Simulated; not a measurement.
# Bi2Mg2Ba, a composed functional: a self-consistent calculation at fixed positions

Program: an electronic-structure code (development build), plane waves with its own PAW datasets. The cell is a known structure type with other elements put in, at an estimated volume, with no exact symmetry. It was generated, and needn't be a real material.

## Input

Lengths are in Å, energies in eV and positions fractional. Keys for the starting density, mixing and convergence are left out.

```yaml
crystal:
  lattice:
    - [2.39075979, 4.17665203, -0.07435446]
    - [-2.46653521, 4.22040142, -0.02055729]
    - [-0.09099074, -0.09268221, 8.24982098]
  atoms:
    - { symbol: Bi, position: [0.329155, 0.387052, 0.264767] }
    - { symbol: Bi, position: [0.664506, 0.707867, 0.752405] }
    - { symbol: Mg, position: [0.381685, 0.292303, 0.636289] }
    - { symbol: Mg, position: [0.595906, 0.675661, 0.391522] }
    - { symbol: Ba, position: [0.965113, 0.051194, 0.010415] }
kpoints:
  mp_grid: { grid: [4, 4, 3], shift: [0.5, 0.0, 0.5] }
magnetization:
  spin_polarized: false
scf:
  occupations: { method: fermi_dirac }
  lower_state_search: "off"
hamiltonian:
  pseudopotentials: { kind: paw }
  xc: { exchange: rpbe, correlation: pbe }
basis:
  ecutwfc: 420
```

## Result

- Free energy: -34638.9735 eV per cell, -6927.7947 eV per atom (its zero depends on the PAW datasets)
- Energy extrapolated to zero smearing: -34638.9725 eV per cell
- Valence electrons: 60
- k-points at the start of the run: 24
- Spin: not polarised

Electrons near each atom are the smooth valence density's integral over a sphere (radii in Å: Bi 1.40, Mg 1.40, Ba 1.40). The spheres may overlap, only waves up to 11 Å⁻¹ are summed, and the values aren't ionic charges.

| Atom | Electrons |
|---|---|
| Bi 1 | 13.07 |
| Bi 2 | 13.06 |
| Mg 3 | 8.87 |
| Mg 4 | 8.92 |
| Ba 5 | 7.39 |

Long-wave Fourier components of the smooth valence density, as the integral over the cell of the density times exp(-iG·r), in electrons:

| h k l | d, Å | Re | Im |
|---|---|---|---|
| 0 0 1 | 8.247 | -6.07 | 0.66 |
| 0 1 0 | 4.237 | -11.4 | 1.06 |
| 1 1 0 | 4.197 | -8.97 | 1.42 |
| 1 0 0 | 4.170 | -17.7 | 0.09 |
| 0 0 2 | 4.123 | -15.1 | 1.48 |
| 0 1 1 | 3.781 | 3.19 | 3.97 |
| 1 1 -1 | 3.776 | 1.33 | 7.08 |
| 1 0 -1 | 3.768 | 24.0 | 2.95 |
| 0 1 -1 | 3.757 | 15.2 | -6.50 |
| 1 1 1 | 3.707 | 14.3 | -7.12 |
| 1 0 1 | 3.676 | 3.50 | 1.02 |
| 1 0 -2 | 2.978 | 18.0 | 4.03 |
| 1 1 -2 | 2.976 | -1.03 | -5.96 |
| 0 1 2 | 2.967 | -1.63 | -4.20 |

This state isn't known to be the ground state.
